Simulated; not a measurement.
# Os4Tb2, PBE: a self-consistent calculation at fixed positions

Program: an electronic-structure code (development build), plane waves with its own PAW datasets. The cell is a known structure type with other elements put in, at an estimated volume. It was generated, and needn't be a real material.

## Input

Lengths are in Å, energies in eV and positions fractional. Keys for the starting density, mixing and convergence are left out.

```yaml
crystal:
  lattice:
    - [5.273604, 0.0, 0.0]
    - [-2.636802, 4.567076, 0.0]
    - [0.0, -3.044714, 4.323869]
  atoms:
    - { symbol: Os, position: [0.5, 0.0, 0.0] }
    - { symbol: Os, position: [0.0, 0.5, 0.0] }
    - { symbol: Os, position: [0.5, 0.5, 0.0] }
    - { symbol: Os, position: [0.5, 0.0, 0.5] }
    - { symbol: Tb, position: [0.125, 0.25, 0.375] }
    - { symbol: Tb, position: [0.875, 0.75, 0.625] }
kpoints:
  mp_grid: { grid: [4, 5, 4], shift: [0.0, 0.5, 0.0] }
magnetization:
  spin_polarized: false
scf:
  occupations: { method: fermi_dirac, width: 0.0577 }
  lower_state_search: "off"
hamiltonian:
  pseudopotentials: { kind: paw }
  xc: pbe
basis:
  ecutwfc: 420
```

## Result

- Free energy: -65416.3195 eV per cell, -10902.7199 eV per atom (its zero depends on the PAW datasets)
- Energy extrapolated to zero smearing: -65416.0227 eV per cell
- Valence electrons: 102
- k-points at the start of the run: 42
- Spin: not polarised

Electrons near each atom are the smooth valence density's integral over a sphere (radii in Å: Os 1.40, Tb 1.40). The spheres may overlap, only waves up to 11 Å⁻¹ are summed, and the values aren't ionic charges.

| Atom | Electrons |
|---|---|
| Os 1 | 15.08 |
| Os 2 | 15.08 |
| Os 3 | 15.08 |
| Os 4 | 15.08 |
| Tb 5 | 17.07 |
| Tb 6 | 17.07 |

Long-wave Fourier components of the smooth valence density, as the integral over the cell of the density times exp(-iG·r), in electrons:

| h k l | d, Å | Re | Im |
|---|---|---|---|
| 0 0 1 | 4.324 | 3.36 | 0.00 |
| 0 1 -1 | 4.308 | -3.35 | 0.00 |
| 1 0 0 | 4.308 | -3.35 | 0.00 |
| 1 -1 0 | 4.308 | -3.35 | 0.00 |
| 0 1 -2 | 2.644 | -20.8 | 0.00 |
| 1 0 1 | 2.644 | -20.8 | 0.00 |
| 1 -1 -1 | 2.644 | -20.8 | 0.00 |
| 1 1 -1 | 2.637 | 20.7 | 0.00 |
| 1 -2 1 | 2.637 | 20.7 | 0.00 |
| 2 -1 0 | 2.637 | 20.7 | 0.00 |
| 0 1 1 | 2.256 | -25.1 | 0.00 |
| 1 0 -2 | 2.256 | -25.1 | 0.00 |
| 1 -1 2 | 2.256 | -25.1 | 0.00 |
| 1 1 0 | 2.251 | -25.0 | 0.00 |

This state isn't known to be the ground state. Spin polarisation was switched off, and a magnetic state may lie much lower.
